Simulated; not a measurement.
# Rh4O8Mg2, PBE: a self-consistent calculation at fixed positions

Program: an electronic-structure code (development build), plane waves with its own PAW datasets. The cell is strained, with displaced atoms. It was generated, and needn't be a real material.

## Input

Lengths are in Å, energies in eV and positions fractional. Keys for the starting density, mixing and convergence are left out.

```yaml
crystal:
  lattice:
    - [0.113186, 4.370262, 4.388223]
    - [4.463746, 0.134135, 4.367275]
    - [4.450165, 4.335733, 0.147715]
  atoms:
    - { symbol: Rh, position: [0.632306, 0.62643, 0.627661] }
    - { symbol: Rh, position: [0.121857, 0.629887, 0.629639] }
    - { symbol: Rh, position: [0.618606, 0.632506, 0.12556] }
    - { symbol: Rh, position: [0.625928, 0.118791, 0.624408] }
    - { symbol: O, position: [0.375272, 0.385455, 0.376728] }
    - { symbol: O, position: [0.387788, 0.868358, 0.873838] }
    - { symbol: O, position: [0.374844, 0.386219, 0.858589] }
    - { symbol: O, position: [0.866528, 0.383633, 0.873205] }
    - { symbol: O, position: [0.862584, 0.384735, 0.379954] }
    - { symbol: O, position: [0.863415, 0.867298, 0.879319] }
    - { symbol: O, position: [0.377958, 0.859816, 0.381988] }
    - { symbol: O, position: [0.87438, 0.867183, 0.385224] }
    - { symbol: Mg, position: [0.001873, 0.999298, 0.99763] }
    - { symbol: Mg, position: [0.244989, 0.25107, 0.248041] }
kpoints:
  mp_grid: { grid: [4, 4, 4], shift: [0.5, 0.5, 0.5] }
magnetization:
  spin_polarized: false
scf:
  occupations: { method: fermi_dirac }
  lower_state_search: "off"
hamiltonian:
  pseudopotentials: { kind: paw }
  xc: pbe
total_charge: 1
basis:
  ecutwfc: 420
```

## Result

- Free energy: -34006.5007 eV per cell, -2429.0358 eV per atom (its zero depends on the PAW datasets)
- Energy extrapolated to zero smearing: -34006.3644 eV per cell
- Valence electrons: 135
- k-points at the start of the run: 32
- Spin: not polarised

Electrons near each atom are the smooth valence density's integral over a sphere (radii in Å: Rh 1.40, O 0.95, Mg 1.40). The spheres may overlap, only waves up to 11 Å⁻¹ are summed, and the values aren't ionic charges.

| Atom | Electrons |
|---|---|
| Rh 1 | 16.23 |
| Rh 2 | 16.23 |
| Rh 3 | 16.26 |
| Rh 4 | 16.15 |
| O 5 | 5.59 |
| O 6 | 5.63 |
| O 7 | 5.62 |
| O 8 | 5.62 |
| O 9 | 5.61 |
| O 10 | 5.62 |
| O 11 | 5.62 |
| O 12 | 5.63 |
| Mg 13 | 9.94 |
| Mg 14 | 9.88 |

Long-wave Fourier components of the smooth valence density, as its integral over the cell times exp(-iG·r), in electrons:

| h k l | d, Å | Re | Im |
|---|---|---|---|
| 1 1 1 | 5.151 | -12.2 | -13.0 |
| 1 0 0 | 4.978 | -11.9 | 12.7 |
| 0 1 0 | 4.941 | -12.0 | 14.4 |
| 0 0 1 | 4.921 | -11.7 | 12.7 |
| 0 1 1 | 4.398 | -0.39 | 0.04 |
| 1 1 0 | 4.300 | -1.02 | -0.31 |
| 1 0 1 | 4.283 | -1.30 | -0.32 |
| 1 2 1 | 3.119 | 14.5 | -1.73 |
| 1 1 2 | 3.103 | 14.5 | 0.87 |
| 2 1 1 | 3.095 | 14.5 | 2.92 |
| 1 -1 0 | 3.035 | 14.3 | 1.11 |
| 1 0 -1 | 3.032 | 14.3 | -0.60 |
| 0 1 -1 | 2.977 | 14.3 | -0.01 |
| 1 2 2 | 2.688 | 20.6 | -19.9 |

This state isn't known to be the ground state.
